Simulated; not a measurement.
# KAuSn3, LDA: a self-consistent calculation at fixed positions

Program: an electronic-structure code (development build), plane waves with its own PAW datasets. The cell is a known structure type with other elements put in, at an estimated volume, with no exact symmetry. It was generated, and needn't be a real material.

## Input

Lengths are in Å, energies in eV and positions fractional. Keys for the starting density, mixing and convergence are left out.

```yaml
crystal:
  lattice:
    - [-0.04417227, 4.9246575, 0.04190346]
    - [4.74925257, -0.04417227, -0.00025443]
    - [2.35282312, 2.39366079, -5.41969988]
  atoms:
    - { symbol: K, position: [0.014826, 0.026305, 0.011199] }
    - { symbol: Au, position: [0.413144, 0.356869, 0.250192] }
    - { symbol: Sn, position: [0.601557, 0.610646, 0.810213] }
    - { symbol: Sn, position: [0.259147, 0.716883, 0.517358] }
    - { symbol: Sn, position: [0.769918, 0.184016, 0.531155] }
kpoints:
  mp_grid: { grid: [4, 4, 4], shift: [0.5, 0.0, 0.0] }
magnetization:
  spin_polarized: false
scf:
  occupations: { method: fermi_dirac }
  lower_state_search: "off"
hamiltonian:
  pseudopotentials: { kind: paw }
  xc: lda
basis:
  ecutwfc: 420
```

## Result

- Free energy: -32000.5187 eV per cell, -6400.1037 eV per atom (its zero depends on the PAW datasets)
- Energy extrapolated to zero smearing: -32000.4849 eV per cell
- Valence electrons: 70
- k-points at the start of the run: 32
- Spin: not polarised

Electrons near each atom are the smooth valence density's integral over a sphere (radii in Å: K 1.40, Au 1.40, Sn 1.40). The spheres may overlap, only waves up to 11 Å⁻¹ are summed, and the values aren't ionic charges.

| Atom | Electrons |
|---|---|
| K 1 | 7.88 |
| Au 2 | 18.02 |
| Sn 3 | 12.60 |
| Sn 4 | 12.31 |
| Sn 5 | 12.37 |

Long-wave Fourier components of the smooth valence density, as its integral over the cell times exp(-iG·r), in electrons:

| h k l | d, Å | Re | Im |
|---|---|---|---|
| 0 0 1 | 5.440 | -11.3 | -2.54 |
| 1 0 0 | 4.515 | -14.3 | -2.17 |
| 1 0 1 | 4.457 | -12.0 | 6.64 |
| 0 1 0 | 4.352 | -8.93 | -5.41 |
| 0 1 1 | 4.352 | -15.9 | 2.56 |
| 1 -1 0 | 3.450 | 10.3 | 3.49 |
| 1 1 1 | 3.387 | 8.96 | -5.90 |
| 1 0 -1 | 2.944 | 13.1 | -2.18 |
| 1 -1 -1 | 2.929 | 27.6 | 0.24 |
| 1 -1 1 | 2.898 | 16.6 | -11.3 |
| 1 0 2 | 2.897 | 17.6 | -3.76 |
| 1 1 0 | 2.891 | 23.3 | 5.73 |
| 0 1 -1 | 2.882 | 14.1 | -1.02 |
| 0 1 2 | 2.882 | 12.9 | -0.48 |

This state isn't known to be the ground state.
